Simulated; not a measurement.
# B2Se4, a composed functional: a self-consistent calculation at fixed positions

Program: an electronic-structure code (development build), plane waves with its own PAW datasets. The cell is a known structure type with other elements put in, at an estimated volume. It was generated, and needn't be a real material.

## Input

Lengths are in Å, energies in eV and positions fractional. Keys for the starting density, mixing and convergence are left out.

```yaml
crystal:
  lattice:
    - [-3.011271, 3.011271, 2.630915]
    - [3.011271, -3.011271, 2.630915]
    - [3.011271, 3.011271, -2.630915]
  atoms:
    - { symbol: B, position: [0.25, 0.25, 0.0] }
    - { symbol: B, position: [0.75, 0.75, 0.0] }
    - { symbol: Se, position: [0.666, 0.166, 0.832] }
    - { symbol: Se, position: [0.166, 0.334, 0.5] }
    - { symbol: Se, position: [0.334, 0.834, 0.168] }
    - { symbol: Se, position: [0.834, 0.666, 0.5] }
kpoints:
  mp_grid: { grid: [5, 5, 4], shift: [0.5, 0.5, 0.0] }
magnetization:
  spin_polarized: false
scf:
  occupations: { method: fermi_dirac, width: 0.0209 }
  lower_state_search: "off"
hamiltonian:
  pseudopotentials: { kind: paw }
  xc: { exchange: { b88: 0.4, slater: 0.6 }, correlation: pbe }
basis:
  ecutwfc: 420
```

## Result

- Free energy: -21889.8901 eV per cell, -3648.3150 eV per atom (its zero depends on the PAW datasets)
- Energy extrapolated to zero smearing: -21889.8867 eV per cell
- Valence electrons: 70
- k-points at the start of the run: 33
- Spin: not polarised

Electrons near each atom are the smooth valence density's integral over a sphere (radii in Å: B 1.15, Se 1.40). The spheres may overlap, only waves up to 11 Å⁻¹ are summed, and the values aren't ionic charges.

| Atom | Electrons |
|---|---|
| B 1 | 2.18 |
| B 2 | 2.18 |
| Se 3 | 14.81 |
| Se 4 | 14.81 |
| Se 5 | 14.81 |
| Se 6 | 14.81 |

Long-wave Fourier components of the smooth valence density, as its integral over the cell times exp(-iG·r), in electrons:

| h k l | d, Å | Re | Im |
|---|---|---|---|
| 0 0 1 | 4.259 | -9.28 | 0.00 |
| 1 -1 0 | 4.259 | -9.29 | 0.00 |
| 1 -1 1 | 3.011 | -18.9 | 0.00 |
| 1 -1 -1 | 3.011 | -18.9 | 0.00 |
| 1 1 -1 | 2.631 | 37.5 | 0.00 |
| 0 1 1 | 2.397 | 27.5 | 0.00 |
| 0 1 -2 | 2.397 | -27.5 | 0.00 |
| 1 0 1 | 2.397 | -27.5 | 0.00 |
| 1 0 -2 | 2.397 | 27.5 | 0.00 |
| 1 -2 0 | 2.397 | -27.5 | 0.00 |
| 1 -2 1 | 2.397 | 27.5 | 0.00 |
| 2 -1 0 | 2.397 | 27.5 | 0.00 |
| 2 -1 -1 | 2.397 | -27.5 | 0.00 |
| 0 2 -1 | 2.238 | -9.85 | 0.00 |

This state isn't known to be the ground state.
